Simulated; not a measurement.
# Pt3F9, r2SCAN: a self-consistent calculation at fixed positions

Program: an electronic-structure code (development build), plane waves with its own PAW datasets. The cell is a known structure type with other elements put in, at an estimated volume. It was generated, and needn't be a real material.

## Input

Lengths are in Å, energies in eV and positions fractional. Keys for the starting density, mixing and convergence are left out.

```yaml
crystal:
  lattice:
    - [5.123576, 0.0, 0.0]
    - [-2.561788, 4.437148, 0.0]
    - [0.0, 0.0, 7.183152]
  atoms:
    - { symbol: Pt, position: [0.0, 0.0, 0.0] }
    - { symbol: Pt, position: [0.3333, 0.6667, 0.667] }
    - { symbol: Pt, position: [0.6667, 0.3333, 0.333] }
    - { symbol: F, position: [0.667, 0.667, 0.5] }
    - { symbol: F, position: [0.333, 0.0, 0.5] }
    - { symbol: F, position: [0.0, 0.333, 0.5] }
    - { symbol: F, position: [0.167, 0.833, 0.167] }
    - { symbol: F, position: [0.167, 0.334, 0.167] }
    - { symbol: F, position: [0.666, 0.833, 0.167] }
    - { symbol: F, position: [0.833, 0.167, 0.833] }
    - { symbol: F, position: [0.334, 0.167, 0.833] }
    - { symbol: F, position: [0.833, 0.666, 0.833] }
kpoints:
  mp_grid: { grid: [4, 4, 3], shift: [0.0, 0.0, 0.0] }
magnetization:
  spin_polarized: false
scf:
  occupations: { method: fermi_dirac }
  lower_state_search: "off"
hamiltonian:
  pseudopotentials: { kind: paw }
  xc: r2scan
basis:
  ecutwfc: 500
```

## Result

- Free energy: -44883.3552 eV per cell, -3740.2796 eV per atom (its zero depends on the PAW datasets)
- Energy extrapolated to zero smearing: -44883.2300 eV per cell
- Valence electrons: 117
- k-points at the start of the run: 17
- Spin: not polarised

Electrons near each atom are the smooth valence density's integral over a sphere (radii in Å: Pt 1.40, F 0.96). The spheres may overlap, only waves up to 11 Å⁻¹ are summed, and the values aren't ionic charges.

| Atom | Electrons |
|---|---|
| Pt 1 | 17.87 |
| Pt 2 | 16.43 |
| Pt 3 | 16.43 |
| F 4 | 6.65 |
| F 5 | 6.65 |
| F 6 | 6.65 |
| F 7 | 6.71 |
| F 8 | 6.71 |
| F 9 | 6.71 |
| F 10 | 6.71 |
| F 11 | 6.71 |
| F 12 | 6.71 |

Long-wave Fourier components of the smooth valence density, as its integral over the cell times exp(-iG·r), in electrons:

| h k l | d, Å | Re | Im |
|---|---|---|---|
| 0 0 1 | 7.183 | -0.04 | 0.00 |
| 1 0 0 | 4.437 | 6.12 | 0.00 |
| 0 1 0 | 4.437 | 6.12 | 0.00 |
| 1 -1 0 | 4.437 | 6.10 | 0.00 |
| 0 1 1 | 3.775 | 11.8 | 0.00 |
| 0 1 -1 | 3.775 | 31.6 | 0.00 |
| 1 0 1 | 3.775 | 31.6 | 0.00 |
| 1 0 -1 | 3.775 | 11.8 | 0.00 |
| 1 -1 1 | 3.775 | 11.8 | 0.00 |
| 1 -1 -1 | 3.775 | 31.6 | 0.00 |
| 0 0 2 | 3.592 | -0.35 | 0.00 |
| 0 1 2 | 2.792 | 35.2 | 0.00 |
| 0 1 -2 | 2.792 | -10.6 | 0.00 |
| 1 0 2 | 2.792 | -10.6 | 0.00 |

This state isn't known to be the ground state.
